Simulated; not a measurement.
# Al2Se4Sb, a composed functional: a self-consistent calculation at fixed positions

Program: an electronic-structure code (development build), plane waves with its own PAW datasets. The cell is a known structure type with other elements put in, then strained and with its atoms displaced. It was generated, and needn't be a real material.

## Input

Lengths are in Å, energies in eV and positions fractional. Keys for the starting density, mixing and convergence are left out.

```yaml
crystal:
  lattice:
    - [0.103111, 5.841172, -0.045435]
    - [5.559359, 0.103111, -0.071102]
    - [2.902942, 3.017963, -6.104139]
  atoms:
    - { symbol: Al, position: [0.742811, 0.251896, 0.488115] }
    - { symbol: Se, position: [0.360751, 0.421983, 0.735014] }
    - { symbol: Se, position: [0.673537, 0.11891, 0.236546] }
    - { symbol: Se, position: [0.913836, 0.890773, 0.747086] }
    - { symbol: Se, position: [0.132254, 0.62727, 0.241047] }
    - { symbol: Sb, position: [0.02457, 0.985559, 0.986853] }
    - { symbol: Al, position: [0.475696, 0.472423, 0.040139] }
kpoints:
  mp_grid: { grid: [4, 4, 3], shift: [0.5, 0.0, 0.5] }
magnetization:
  spin_polarized: false
scf:
  occupations: { method: gaussian, width: 0.1253 }
  lower_state_search: "off"
hamiltonian:
  pseudopotentials: { kind: paw }
  xc: { exchange: b88, correlation: vwn5 }
basis:
  ecutwfc: 420
```

## Result

- Free energy: -29746.2383 eV per cell, -4249.4626 eV per atom (its zero depends on the PAW datasets)
- Energy extrapolated to zero smearing: -29746.2240 eV per cell
- Valence electrons: 85
- k-points at the start of the run: 24
- Spin: not polarised

Electrons near each atom are the smooth valence density's integral over a sphere (radii in Å: Al 1.40, Se 1.40, Sb 1.40). The spheres may overlap, only waves up to 11 Å⁻¹ are summed, and the values aren't ionic charges.

| Atom | Electrons |
|---|---|
| Al 1 | 1.93 |
| Se 2 | 15.03 |
| Se 3 | 15.24 |
| Se 4 | 15.16 |
| Se 5 | 15.32 |
| Sb 6 | 13.44 |
| Al 7 | 1.97 |

Long-wave Fourier components of the smooth valence density, as its integral over the cell times exp(-iG·r), in electrons:

| h k l | d, Å | Re | Im |
|---|---|---|---|
| 0 0 1 | 6.044 | 13.0 | 0.53 |
| 1 0 1 | 5.287 | 16.8 | -0.87 |
| 1 0 0 | 5.227 | 16.2 | -1.99 |
| 0 1 1 | 5.095 | 9.63 | 2.03 |
| 0 1 0 | 5.002 | 9.34 | 2.05 |
| 1 1 1 | 4.099 | 11.3 | 3.33 |
| 1 -1 0 | 3.954 | 9.94 | 4.94 |
| 1 1 2 | 3.438 | 6.87 | -45.9 |
| 1 1 0 | 3.349 | 21.1 | 45.1 |
| 1 0 2 | 3.339 | 3.08 | 3.07 |
| 1 -1 -1 | 3.320 | 5.95 | -47.9 |
| 0 1 2 | 3.300 | 8.29 | 0.70 |
| 1 -1 1 | 3.298 | 9.53 | 43.0 |
| 1 0 -1 | 3.294 | 4.66 | -2.00 |

This state isn't known to be the ground state.
